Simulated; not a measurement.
# LaSe, PBE: a self-consistent calculation at fixed positions

Program: an electronic-structure code (development build), plane waves with its own PAW datasets. The cell is a known structure type with other elements put in, at an estimated volume. It was generated, and needn't be a real material.

## Input

Lengths are in Å, energies in eV and positions fractional. Keys for the starting density, mixing and convergence are left out.

```yaml
crystal:
  lattice:
    - [0.0, 3.025781, 3.025781]
    - [3.025781, 0.0, 3.025781]
    - [3.025781, 3.025781, 0.0]
  atoms:
    - { symbol: La, position: [0.0, 0.0, 0.0] }
    - { symbol: Se, position: [0.5, 0.5, 0.5] }
kpoints:
  mp_grid: { grid: [5, 5, 5], shift: [0.0, 0.0, 0.0] }
magnetization:
  spin_polarized: false
scf:
  occupations: { method: fermi_dirac, width: 0.1159 }
  lower_state_search: "off"
hamiltonian:
  pseudopotentials: { kind: paw }
  xc: pbe
basis:
  ecutwfc: 420
```

## Result

- Free energy: -11723.1907 eV per cell, -5861.5954 eV per atom (its zero depends on the PAW datasets)
- Energy extrapolated to zero smearing: -11723.1652 eV per cell
- Valence electrons: 27
- k-points at the start of the run: 10
- Spin: not polarised

Electrons near each atom are the smooth valence density's integral over a sphere (radii in Å: La 1.40, Se 1.40). The spheres may overlap, only waves up to 11 Å⁻¹ are summed, and the values aren't ionic charges.

| Atom | Electrons |
|---|---|
| La 1 | 8.23 |
| Se 2 | 15.18 |

Long-wave Fourier components of the smooth valence density, as its integral over the cell times exp(-iG·r), in electrons:

| h k l | d, Å | Re | Im |
|---|---|---|---|
| 0 0 1 | 3.494 | -6.91 | 0.00 |
| 0 1 0 | 3.494 | -6.91 | 0.00 |
| 1 0 0 | 3.494 | -6.91 | 0.00 |
| 1 1 1 | 3.494 | -6.91 | 0.00 |
| 0 1 1 | 3.026 | 15.0 | 0.00 |
| 1 0 1 | 3.026 | 15.0 | 0.00 |
| 1 1 0 | 3.026 | 15.0 | 0.00 |
| 0 1 -1 | 2.140 | 10.1 | 0.00 |
| 1 0 -1 | 2.140 | 10.1 | 0.00 |
| 1 1 2 | 2.140 | 10.1 | 0.00 |
| 1 2 1 | 2.140 | 10.1 | 0.00 |
| 1 -1 0 | 2.140 | 10.1 | 0.00 |
| 2 1 1 | 2.140 | 10.1 | 0.00 |
| 0 1 2 | 1.825 | -6.06 | 0.00 |

This state isn't known to be the ground state.
